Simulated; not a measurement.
# W2Dy2Si2, r2SCAN: a self-consistent calculation at fixed positions

Program: an electronic-structure code (development build), plane waves with its own PAW datasets. The cell is a known structure type with other elements put in, then strained and with its atoms displaced. It was generated, and needn't be a real material.

## Input

Lengths are in Å, energies in eV and positions fractional. Keys for the starting density, mixing and convergence are left out.

```yaml
crystal:
  lattice:
    - [3.899996, 0.04025, 0.057061]
    - [0.04025, 3.960107, -0.005333]
    - [0.107748, -0.01007, 7.325391]
  atoms:
    - { symbol: W, position: [0.762258, 0.316606, 0.014261] }
    - { symbol: W, position: [0.244916, 0.786697, 0.989582] }
    - { symbol: Dy, position: [0.254503, 0.211418, 0.6424] }
    - { symbol: Dy, position: [0.694765, 0.830493, 0.37283] }
    - { symbol: Si, position: [0.281096, 0.274544, 0.294488] }
    - { symbol: Si, position: [0.69942, 0.74088, 0.762303] }
kpoints:
  mp_grid: { grid: [5, 5, 3], shift: [0.0, 0.5, 0.5] }
magnetization:
  spin_polarized: false
scf:
  occupations: { method: fermi_dirac, width: 0.0561 }
  lower_state_search: standard
hamiltonian:
  pseudopotentials: { kind: paw }
  xc: r2scan
basis:
  ecutwfc: 500
```

## Result

- Free energy: -43299.2527 eV per cell, -7216.5421 eV per atom (its zero depends on the PAW datasets)
- Energy extrapolated to zero smearing: -43299.1482 eV per cell
- Valence electrons: 76
- k-points at the start of the run: 38
- Spin: not polarised

Electrons near each atom are the smooth valence density's integral over a sphere (radii in Å: W 1.40, Dy 1.40, Si 1.40). The spheres may overlap, only waves up to 11 Å⁻¹ are summed, and the values aren't ionic charges.

| Atom | Electrons |
|---|---|
| W 1 | 12.44 |
| W 2 | 12.51 |
| Dy 3 | 18.09 |
| Dy 4 | 18.09 |
| Si 5 | 3.66 |
| Si 6 | 3.81 |

Long-wave Fourier components of the smooth valence density, as its integral over the cell times exp(-iG·r), in electrons:

| h k l | d, Å | Re | Im |
|---|---|---|---|
| 0 0 1 | 7.323 | 0.06 | 0.97 |
| 0 1 0 | 3.959 | 8.72 | -0.85 |
| 1 0 0 | 3.898 | -5.50 | -0.98 |
| 0 0 2 | 3.662 | 10.9 | 1.24 |
| 0 1 -1 | 3.488 | -23.2 | 2.77 |
| 1 0 1 | 3.484 | 23.1 | 2.96 |
| 0 1 1 | 3.478 | 6.63 | -0.53 |
| 1 0 -1 | 3.400 | -13.9 | -2.75 |
| 1 1 0 | 2.807 | -12.7 | -5.30 |
| 1 -1 0 | 2.750 | 8.20 | 1.93 |
| 1 0 2 | 2.709 | -18.6 | -1.82 |
| 0 1 -2 | 2.692 | 20.7 | -1.03 |
| 0 1 2 | 2.684 | -24.4 | 5.90 |
| 1 1 1 | 2.638 | 30.0 | -4.77 |

This state isn't known to be the ground state.
